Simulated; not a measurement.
# Sr2P2O8, r2SCAN: a self-consistent calculation at fixed positions

Program: an electronic-structure code (development build), plane waves with its own PAW datasets. The cell is a known structure type with other elements put in, then strained and with its atoms displaced. It was generated, and needn't be a real material.

## Input

Lengths are in Å, energies in eV and positions fractional. Keys for the starting density, mixing and convergence are left out.

```yaml
crystal:
  lattice:
    - [-3.798776, 3.756084, 3.08219]
    - [3.611382, -3.619479, 2.711902]
    - [3.553251, 3.373955, -2.926068]
  atoms:
    - { symbol: Sr, position: [0.880009, 0.142214, 0.758491] }
    - { symbol: Sr, position: [0.150059, 0.916316, 0.263626] }
    - { symbol: P, position: [0.631559, 0.378029, 0.291518] }
    - { symbol: P, position: [0.384943, 0.621174, 0.745585] }
    - { symbol: O, position: [0.307088, 0.215381, 0.081667] }
    - { symbol: O, position: [0.240571, 0.664069, 0.939145] }
    - { symbol: O, position: [0.658533, 0.225836, 0.446401] }
    - { symbol: O, position: [0.240591, 0.30778, 0.538694] }
    - { symbol: O, position: [0.704817, 0.75539, 0.923966] }
    - { symbol: O, position: [0.757772, 0.670143, 0.441764] }
    - { symbol: O, position: [0.345498, 0.767173, 0.579671] }
    - { symbol: O, position: [0.789873, 0.333668, 0.058125] }
kpoints:
  mp_grid: { grid: [4, 4, 4], shift: [0.5, 0.5, 0.5] }
magnetization:
  spin_polarized: false
scf:
  occupations: { method: fermi_dirac }
  lower_state_search: "off"
hamiltonian:
  pseudopotentials: { kind: paw }
  xc: r2scan
basis:
  ecutwfc: 500
```

## Result

- Free energy: -13180.7167 eV per cell, -1098.3931 eV per atom (its zero depends on the PAW datasets)
- Energy extrapolated to zero smearing: -13180.5671 eV per cell
- Valence electrons: 78
- k-points at the start of the run: 32
- Spin: not polarised

Electrons near each atom are the smooth valence density's integral over a sphere (radii in Å: Sr 1.40, P 1.39, O 0.95). The spheres may overlap, only waves up to 11 Å⁻¹ are summed, and the values aren't ionic charges.

| Atom | Electrons |
|---|---|
| Sr 1 | 8.37 |
| Sr 2 | 8.47 |
| P 3 | 10.38 |
| P 4 | 9.92 |
| O 5 | 5.88 |
| O 6 | 5.75 |
| O 7 | 6.10 |
| O 8 | 5.98 |
| O 9 | 5.85 |
| O 10 | 6.14 |
| O 11 | 5.96 |
| O 12 | 5.56 |

Long-wave Fourier components of the smooth valence density, as its integral over the cell times exp(-iG·r), in electrons:

| h k l | d, Å | Re | Im |
|---|---|---|---|
| 1 -1 0 | 5.216 | -0.06 | -0.55 |
| 0 0 1 | 4.880 | -1.74 | 0.18 |
| 1 0 -1 | 4.632 | 4.36 | -0.01 |
| 1 0 0 | 4.582 | -2.24 | -0.57 |
| 0 1 -1 | 4.396 | 4.37 | 2.55 |
| 0 1 0 | 4.368 | -1.16 | -2.01 |
| 1 -1 -1 | 3.571 | 20.9 | 3.15 |
| 1 -1 1 | 3.556 | -22.8 | -0.14 |
| 2 -1 -1 | 2.949 | -5.64 | 0.35 |
| 2 -1 0 | 2.932 | 3.24 | -0.10 |
| 1 1 -1 | 2.891 | 0.94 | -2.31 |
| 1 0 -2 | 2.778 | 4.40 | 0.42 |
| 1 -2 1 | 2.770 | 6.01 | -3.21 |
| 1 -2 0 | 2.766 | 3.49 | -2.54 |

This state isn't known to be the ground state.
